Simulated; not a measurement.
# YSb6Ba2Ti, r2SCAN: a self-consistent calculation at fixed positions

Program: an electronic-structure code (development build), plane waves with its own PAW datasets. The cell is a known structure type with other elements put in, then strained and with its atoms displaced. It was generated, and needn't be a real material.

## Input

Lengths are in Å, energies in eV and positions fractional. Keys for the starting density, mixing and convergence are left out.

```yaml
crystal:
  lattice:
    - [0.000134, 5.031744, 5.030103]
    - [5.030626, 0.001184, 5.029053]
    - [5.031415, 5.031483, 0.000395]
  atoms:
    - { symbol: "Y", position: [0.025717, 0.989267, 0.0033] }
    - { symbol: Sb, position: [0.720422, 0.272173, 0.239353] }
    - { symbol: Sb, position: [0.265793, 0.69621, 0.287341] }
    - { symbol: Sb, position: [0.272959, 0.701732, 0.744519] }
    - { symbol: Sb, position: [0.74652, 0.258388, 0.728819] }
    - { symbol: Sb, position: [0.277348, 0.26835, 0.704664] }
    - { symbol: Sb, position: [0.757757, 0.700981, 0.245909] }
    - { symbol: Ba, position: [0.240343, 0.22931, 0.259507] }
    - { symbol: Ba, position: [0.730869, 0.728571, 0.751896] }
    - { symbol: Ti, position: [0.523987, 0.485709, 0.482522] }
kpoints:
  mp_grid: { grid: [3, 3, 3], shift: [0.0, 0.0, 0.0] }
magnetization:
  spin_polarized: false
scf:
  occupations: { method: fermi_dirac }
  lower_state_search: "off"
hamiltonian:
  pseudopotentials: { kind: paw }
  xc: r2scan
basis:
  ecutwfc: 500
```

## Result

- Free energy: -57287.2612 eV per cell, -5728.7261 eV per atom (its zero depends on the PAW datasets)
- Energy extrapolated to zero smearing: -57287.1773 eV per cell
- Valence electrons: 133
- k-points at the start of the run: 14
- Spin: not polarised

Electrons near each atom are the smooth valence density's integral over a sphere (radii in Å: Y 1.40, Sb 1.40, Ba 1.40, Ti 1.40). The spheres may overlap, only waves up to 11 Å⁻¹ are summed, and the values aren't ionic charges.

| Atom | Electrons |
|---|---|
| Y 1 | 9.43 |
| Sb 2 | 13.48 |
| Sb 3 | 13.49 |
| Sb 4 | 13.36 |
| Sb 5 | 13.38 |
| Sb 6 | 13.44 |
| Sb 7 | 13.44 |
| Ba 8 | 7.40 |
| Ba 9 | 7.40 |
| Ti 10 | 12.53 |

Long-wave Fourier components of the smooth valence density, as its integral over the cell times exp(-iG·r), in electrons:

| h k l | d, Å | Re | Im |
|---|---|---|---|
| 1 1 1 | 5.809 | -6.68 | -2.08 |
| 1 0 0 | 5.809 | -9.26 | 0.28 |
| 0 0 1 | 5.809 | -9.34 | -1.55 |
| 0 1 0 | 5.808 | -17.4 | -2.02 |
| 1 0 1 | 5.031 | 29.7 | 2.25 |
| 0 1 1 | 5.031 | 29.2 | 6.22 |
| 1 1 0 | 5.029 | 30.2 | 1.01 |
| 1 1 2 | 3.558 | 3.20 | 3.56 |
| 2 1 1 | 3.557 | 2.85 | 2.40 |
| 1 -1 0 | 3.557 | 4.79 | -3.21 |
| 1 0 -1 | 3.557 | 4.12 | 4.12 |
| 1 2 1 | 3.557 | 5.24 | -1.48 |
| 0 1 -1 | 3.556 | 5.60 | 0.00 |
| 2 1 2 | 3.034 | 3.14 | -1.69 |

This state isn't known to be the ground state.
